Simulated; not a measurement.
# Si4Cu4Er4, r2SCAN: a self-consistent calculation at fixed positions

Program: an electronic-structure code (development build), plane waves with its own PAW datasets. The cell is a slab in vacuum. It was generated, and needn't be a real material.

## Input

Lengths are in Å, energies in eV and positions fractional. Keys for the starting density, mixing and convergence are left out.

```yaml
crystal:
  lattice:
    - [4.198777, 0.0, 0.0]
    - [0.084379, -7.286692, 0.0]
    - [0.0, 0.0, 19.890084]
  atoms:
    - { symbol: Si, position: [0.289445, 0.731051, 0.027503] }
    - { symbol: Si, position: [0.839836, 0.758504, 0.215292] }
    - { symbol: Si, position: [0.338367, 0.283419, 0.149761] }
    - { symbol: Si, position: [0.80273, 0.33613, 0.332903] }
    - { symbol: Cu, position: [0.283964, 0.26493, 0.015498] }
    - { symbol: Cu, position: [0.774937, 0.35063, 0.207082] }
    - { symbol: Cu, position: [0.271618, 0.803841, 0.151459] }
    - { symbol: Cu, position: [0.827619, 0.815372, 0.317362] }
    - { symbol: Er, position: [0.79891, 0.055429, 0.093198] }
    - { symbol: Er, position: [0.283659, 0.087254, 0.267981] }
    - { symbol: Er, position: [0.844127, 0.517831, 0.091205] }
    - { symbol: Er, position: [0.276262, 0.546228, 0.279136] }
kpoints:
  mp_grid: { grid: [4, 3, 1], shift: [0.5, 0.0, 0.0] }
magnetization:
  spin_polarized: false
scf:
  occupations: { method: fermi_dirac }
  lower_state_search: standard
hamiltonian:
  pseudopotentials: { kind: paw }
  xc: r2scan
basis:
  ecutwfc: 500
```

## Result

- Free energy: -77465.7567 eV per cell, -6455.4797 eV per atom (its zero depends on the PAW datasets)
- Energy extrapolated to zero smearing: -77464.9627 eV per cell
- Valence electrons: 180
- k-points at the start of the run: 6
- Spin: not polarised

Electrons near each atom are the smooth valence density's integral over a sphere (radii in Å: Si 1.40, Cu 1.40, Er 1.40). The spheres may overlap, only waves up to 11 Å⁻¹ are summed, and the values aren't ionic charges.

| Atom | Electrons |
|---|---|
| Si 1 | 2.96 |
| Si 2 | 3.70 |
| Si 3 | 3.53 |
| Si 4 | 3.13 |
| Cu 5 | 18.19 |
| Cu 6 | 18.87 |
| Cu 7 | 18.68 |
| Cu 8 | 18.58 |
| Er 9 | 19.95 |
| Er 10 | 19.97 |
| Er 11 | 20.05 |
| Er 12 | 20.07 |

Long-wave Fourier components of the smooth valence density, as its integral over the cell times exp(-iG·r), in electrons:

| h k l | d, Å | Re | Im |
|---|---|---|---|
| 0 0 1 | 19.890 | 61.9 | -130 |
| 0 0 2 | 9.945 | -42.0 | -45.9 |
| 0 1 0 | 7.287 | -5.03 | -7.82 |
| 0 1 1 | 6.842 | 1.15 | -15.5 |
| 0 1 -1 | 6.842 | -7.81 | -21.9 |
| 0 0 3 | 6.630 | 15.1 | 4.02 |
| 0 1 2 | 5.878 | -7.52 | -13.3 |
| 0 1 -2 | 5.878 | 10.8 | -18.3 |
| 0 0 4 | 4.973 | 13.9 | -45.4 |
| 0 1 3 | 4.904 | 4.40 | -10.4 |
| 0 1 -3 | 4.904 | -2.08 | -0.74 |
| 1 0 0 | 4.199 | 13.2 | -4.83 |
| 1 0 1 | 4.108 | 3.91 | -9.81 |
| 1 0 -1 | 4.108 | 5.82 | 9.69 |

This state isn't known to be the ground state.
